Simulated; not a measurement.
# O4Fe2H8Br4, PBE: a self-consistent calculation at fixed positions

Program: an electronic-structure code (development build), plane waves with its own PAW datasets. The cell is a known structure type with other elements put in, then strained and with its atoms displaced. It was generated, and needn't be a real material.

## Input

Lengths are in Å, energies in eV and positions fractional. Keys for the starting density, mixing and convergence are left out.

```yaml
crystal:
  lattice:
    - [3.819717, 4.366513, -0.102423]
    - [4.386574, -4.301901, -3.604075]
    - [-3.16382, 4.354275, -3.509866]
  atoms:
    - { symbol: O, position: [0.244398, 0.878551, 0.120106] }
    - { symbol: O, position: [0.243915, 0.378974, 0.622253] }
    - { symbol: O, position: [0.761136, 0.623278, 0.379033] }
    - { symbol: O, position: [0.75367, 0.121373, 0.876144] }
    - { symbol: Fe, position: [0.002432, 0.003099, 0.002511], spin: 4.0 }
    - { symbol: Fe, position: [0.999796, 0.497188, 0.497259], spin: 4.0 }
    - { symbol: H, position: [0.388249, 0.810998, 0.040192] }
    - { symbol: H, position: [0.386786, 0.311747, 0.542813] }
    - { symbol: H, position: [0.230006, 0.877343, 0.263913] }
    - { symbol: H, position: [0.22846, 0.37994, 0.767538] }
    - { symbol: H, position: [0.615573, 0.6866, 0.454636] }
    - { symbol: H, position: [0.611342, 0.186783, 0.959412] }
    - { symbol: H, position: [0.772673, 0.621419, 0.235427] }
    - { symbol: H, position: [0.769499, 0.121804, 0.735753] }
    - { symbol: Br, position: [0.235615, 0.338427, 0.098905] }
    - { symbol: Br, position: [0.238042, 0.838061, 0.597241] }
    - { symbol: Br, position: [0.764303, 0.160934, 0.398738] }
    - { symbol: Br, position: [0.761058, 0.657643, 0.897331] }
kpoints:
  mp_grid: { grid: [3, 3, 3], shift: [0.5, 0.5, 0.0] }
magnetization:
  spin_polarized: true
scf:
  occupations: { method: fermi_dirac, width: 0.0901 }
hamiltonian:
  pseudopotentials: { kind: paw }
  xc: pbe
basis:
  ecutwfc: 420
```

## Result

- Free energy: -22493.5509 eV per cell, -1249.6417 eV per atom (its zero depends on the PAW datasets)
- Energy extrapolated to zero smearing: -22493.4558 eV per cell
- Valence electrons: 92
- k-points at the start of the run: 14
- Spin: collinear
- Total spin moment of the cell: about 8.0 μB

Electrons near each atom are the smooth valence density's integral over a sphere (radii in Å: O 0.95, Fe 1.40, H 0.66, Br 1.40). The spheres may overlap, only waves up to 11 Å⁻¹ are summed, and the values aren't ionic charges. The spin moments are the program's own, from other spheres that don't overlap.

| Atom | Electrons | Spin moment, μB |
|---|---|---|
| O 1 | 6.12 | 0.02 |
| O 2 | 6.12 | 0.02 |
| O 3 | 6.13 | 0.02 |
| O 4 | 6.14 | 0.02 |
| Fe 5 | 15.31 | 3.29 |
| Fe 6 | 15.34 | 3.29 |
| H 7 | 1.19 | 0.00 |
| H 8 | 1.21 | 0.00 |
| H 9 | 1.20 | 0.00 |
| H 10 | 1.19 | 0.00 |
| H 11 | 1.21 | 0.00 |
| H 12 | 1.22 | 0.00 |
| H 13 | 1.23 | 0.00 |
| H 14 | 1.28 | 0.00 |
| Br 15 | 6.20 | 0.09 |
| Br 16 | 6.19 | 0.09 |
| Br 17 | 6.20 | 0.09 |
| Br 18 | 6.19 | 0.09 |

Long-wave Fourier components of the smooth valence density, as the integral over the cell of the density times exp(-iG·r), in electrons:

| h k l | d, Å | Re | Im |
|---|---|---|---|
| 0 1 0 | 6.402 | -0.09 | -0.52 |
| 1 0 0 | 5.683 | 29.2 | -0.19 |
| 0 0 1 | 5.668 | -0.05 | -0.34 |
| 0 1 -1 | 5.640 | 28.8 | -0.07 |
| 1 0 1 | 4.481 | -0.32 | -1.03 |
| 1 1 0 | 4.362 | -0.18 | -0.70 |
| 1 -1 1 | 4.347 | 19.8 | -0.06 |
| 1 -1 0 | 4.146 | -0.22 | 0.23 |
| 1 1 -1 | 3.730 | 32.1 | -0.42 |
| 1 0 -1 | 3.667 | -0.14 | 0.35 |
| 0 1 1 | 3.544 | 33.1 | -0.27 |
| 0 2 -1 | 3.523 | 0.10 | -0.65 |
| 1 1 1 | 3.236 | 17.1 | -0.29 |
| 0 2 0 | 3.201 | 17.2 | -0.16 |

This state isn't known to be the ground state.
